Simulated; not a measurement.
# La3Sn7, r2SCAN: a self-consistent calculation at fixed positions

Program: an electronic-structure code (development build), plane waves with its own PAW datasets. The cell is a crystal's, with a point defect. It was generated, and needn't be a real material.

## Input

Lengths are in Å, energies in eV and positions fractional. Keys for the starting density, mixing and convergence are left out.

```yaml
crystal:
  lattice:
    - [4.749126, 0.013906, 0.009776]
    - [2.334907, -13.415036, 0.060853]
    - [-0.009966, 0.020005, -4.794376]
  atoms:
    - { symbol: La, position: [0.979679, 0.995603, 0.997549] }
    - { symbol: Sn, position: [0.205814, 0.620215, 0.017428] }
    - { symbol: La, position: [0.800929, 0.363609, 0.981215] }
    - { symbol: Sn, position: [0.516541, 0.004836, 0.495357] }
    - { symbol: Sn, position: [0.389979, 0.180756, 0.01887] }
    - { symbol: Sn, position: [0.6045, 0.816245, 0.013045] }
    - { symbol: Sn, position: [0.082205, 0.81477, 0.47311] }
    - { symbol: La, position: [0.897512, 0.200394, 0.482913] }
    - { symbol: Sn, position: [0.246631, 0.423846, 0.511702] }
    - { symbol: Sn, position: [0.707268, 0.578092, 0.459419] }
kpoints:
  mp_grid: { grid: [4, 2, 4], shift: [0.5, 0.0, 0.5] }
magnetization:
  spin_polarized: false
scf:
  occupations: { method: cold, width: 0.0175 }
  lower_state_search: "off"
hamiltonian:
  pseudopotentials: { kind: paw }
  xc: r2scan
basis:
  ecutwfc: 500
```

## Result

- Free energy: -61067.5251 eV per cell, -6106.7525 eV per atom (its zero depends on the PAW datasets)
- Energy extrapolated to zero smearing: -61067.5254 eV per cell
- Valence electrons: 131
- k-points at the start of the run: 16
- Spin: not polarised

Electrons near each atom are the smooth valence density's integral over a sphere (radii in Å: La 1.40, Sn 1.40). The spheres may overlap, only waves up to 11 Å⁻¹ are summed, and the values aren't ionic charges.

| Atom | Electrons |
|---|---|
| La 1 | 8.25 |
| Sn 2 | 12.02 |
| La 3 | 8.23 |
| Sn 4 | 12.25 |
| Sn 5 | 12.33 |
| Sn 6 | 12.13 |
| Sn 7 | 12.11 |
| La 8 | 8.28 |
| Sn 9 | 12.21 |
| Sn 10 | 12.10 |

Long-wave Fourier components of the smooth valence density, as the integral over the cell of the density times exp(-iG·r), in electrons:

| h k l | d, Å | Re | Im |
|---|---|---|---|
| 0 1 0 | 13.421 | 3.02 | 4.16 |
| 0 2 0 | 6.711 | 2.66 | -0.58 |
| 0 0 1 | 4.794 | -3.62 | -7.33 |
| 1 0 0 | 4.681 | -3.61 | -3.95 |
| 1 1 0 | 4.672 | -8.31 | 7.35 |
| 0 1 -1 | 4.527 | 1.55 | -0.41 |
| 0 1 1 | 4.503 | 8.73 | -0.51 |
| 0 3 0 | 4.474 | -8.57 | 3.89 |
| 1 -1 0 | 4.205 | -5.00 | 1.74 |
| 1 2 0 | 4.185 | -7.83 | 6.74 |
| 0 2 -1 | 3.917 | -13.3 | -9.01 |
| 0 2 1 | 3.886 | -21.0 | -5.80 |
| 1 -2 0 | 3.567 | -2.65 | -4.97 |
| 1 3 0 | 3.547 | -6.67 | 2.33 |

This state isn't known to be the ground state.
